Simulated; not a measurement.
# Fe2Se2, PBE +U: a self-consistent calculation at fixed positions

Program: an electronic-structure code (development build), plane waves with its own PAW datasets. The cell is a known structure type with other elements put in, at an estimated volume. It was generated, and needn't be a real material.

## Input

Lengths are in Å, energies in eV and positions fractional. Keys for the starting density, mixing and convergence are left out.

```yaml
crystal:
  lattice:
    - [5.47475719, 2.7373786, 2.7373786]
    - [2.7373786, 5.47475719, 2.7373786]
    - [2.7373786, 2.7373786, 5.47475719]
  symmetry: { detect: false, time_reversal: true }
  atoms:
    - { symbol: Fe, position: [0.0, 0.0, 0.0], spin: 4.0 }
    - { symbol: Fe, position: [0.5, 0.5, 0.5], spin: -4.0 }
    - { symbol: Se, position: [0.25, 0.25, 0.25] }
    - { symbol: Se, position: [0.75, 0.75, 0.75] }
kpoints:
  mp_grid: { grid: [5, 5, 5], shift: [0.5, 0.5, 0.5] }
magnetization:
  spin_polarized: true
scf:
  occupations: { method: gaussian, width: 0.0107 }
hamiltonian:
  pseudopotentials: { kind: paw }
  xc: pbe
  hubbard:
    projectors: all-electron-ortho-atomic
    sites: [{ species: Fe, l: d, u_eff: 2.52 }]
basis:
  ecutwfc: 420
```

## Result

- Free energy: -19897.1418 eV per cell, -4974.2854 eV per atom (its zero depends on the PAW datasets)
- Energy extrapolated to zero smearing: -19897.1418 eV per cell
- Valence electrons: 64
- k-points at the start of the run: 63
- Spin: collinear
- Total spin moment of the cell: about 0.0 μB

Electrons near each atom are the smooth valence density's integral over a sphere (radii in Å: Fe 1.40, Se 1.40). The spheres may overlap, only waves up to 11 Å⁻¹ are summed, and the values aren't ionic charges. The spin moments are the program's own, from other spheres that don't overlap.

| Atom | Electrons | Spin moment, μB |
|---|---|---|
| Fe 1 | 14.91 | 3.46 |
| Fe 2 | 14.91 | -3.46 |
| Se 3 | 15.08 | 0.00 |
| Se 4 | 15.08 | 0.00 |

Long-wave Fourier components of the smooth valence density, as the integral over the cell of the density times exp(-iG·r), in electrons:

| h k l | d, Å | Re | Im |
|---|---|---|---|
| 0 0 1 | 3.301 | -0.08 | 0.00 |
| 1 0 0 | 3.301 | 0.08 | 0.00 |
| 2 2 2 | 3.161 | 0.64 | 0.00 |
| 0 1 1 | 3.161 | 0.69 | 0.00 |
| 1 0 1 | 3.161 | 0.75 | 0.00 |
| 1 1 0 | 3.161 | 0.70 | 0.00 |
| 1 1 2 | 2.737 | 41.8 | 0.00 |
| 1 2 1 | 2.737 | 41.8 | 0.00 |
| 2 1 1 | 2.737 | 41.9 | 0.00 |
| 1 2 2 | 2.512 | 0.08 | 0.00 |
| 2 2 1 | 2.512 | -0.07 | 0.00 |
| 2 2 3 | 2.107 | -0.11 | 0.00 |
| 3 2 2 | 2.107 | 0.15 | 0.00 |
| 3 2 3 | 1.936 | 31.4 | 0.00 |

This state isn't known to be the ground state.
